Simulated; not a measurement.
# Nb2P2, a composed functional: a self-consistent calculation at fixed positions

Program: an electronic-structure code (development build), plane waves with its own PAW datasets. The cell matches entry 9008973 of the Crystallography Open Database, at 0.980 times its volume per atom.

## Input

Lengths are in Å, energies in eV and positions fractional. Keys for the starting density, mixing and convergence are left out.

```yaml
crystal:
  lattice:
    - [0.0, 3.303123, 0.0]
    - [3.303123, 0.0, 0.0]
    - [1.651561, 1.651561, -5.652562]
  atoms:
    - { symbol: Nb, position: [0.0, 0.0, 0.0] }
    - { symbol: Nb, position: [0.75, 0.25, 0.5] }
    - { symbol: P, position: [0.5, 0.5, 0.0] }
    - { symbol: P, position: [0.25, 0.75, 0.5] }
kpoints:
  mp_grid: { grid: [6, 6, 3], shift: [0.5, 0.5, 0.0] }
magnetization:
  spin_polarized: false
scf:
  occupations: { method: fermi_dirac }
  lower_state_search: "off"
hamiltonian:
  pseudopotentials: { kind: paw }
  xc:
    exchange: { pbe: { weight: 1.0, kappa: 0.916, mu: 0.1554 } }
    correlation: lyp
basis:
  ecutwfc: 420
```

## Result

- Free energy: -10507.9517 eV per cell, -2626.9879 eV per atom (its zero depends on the PAW datasets)
- Energy extrapolated to zero smearing: -10507.8967 eV per cell
- Valence electrons: 36
- k-points at the start of the run: 33
- Spin: not polarised

Electrons near each atom are the smooth valence density's integral over a sphere (radii in Å: Nb 1.40, P 1.39). The spheres may overlap, only waves up to 11 Å⁻¹ are summed, and the values aren't ionic charges.

| Atom | Electrons |
|---|---|
| Nb 1 | 11.82 |
| Nb 2 | 11.82 |
| P 3 | 5.25 |
| P 4 | 5.25 |

Long-wave Fourier components of the smooth valence density, as its integral over the cell times exp(-iG·r), in electrons:

| h k l | d, Å | Re | Im |
|---|---|---|---|
| 0 1 0 | 3.171 | 5.24 | -5.24 |
| 0 1 1 | 3.171 | 5.24 | 5.24 |
| 1 0 0 | 3.171 | 5.24 | 5.24 |
| 1 0 1 | 3.171 | 5.24 | -5.24 |
| 0 0 2 | 2.826 | 16.0 | 0.00 |
| 0 1 2 | 2.484 | 4.24 | -4.24 |
| 0 1 -1 | 2.484 | 4.24 | 4.24 |
| 1 0 2 | 2.484 | 4.24 | 4.24 |
| 1 0 -1 | 2.484 | 4.24 | -4.24 |
| 1 1 2 | 2.159 | 9.62 | 0.00 |
| 1 -1 1 | 2.159 | 9.61 | 0.00 |
| 1 -1 -1 | 2.159 | 9.61 | 0.00 |
| 1 1 0 | 2.159 | 9.62 | 0.00 |
| 0 1 3 | 1.866 | 3.01 | 3.01 |

This state isn't known to be the ground state.
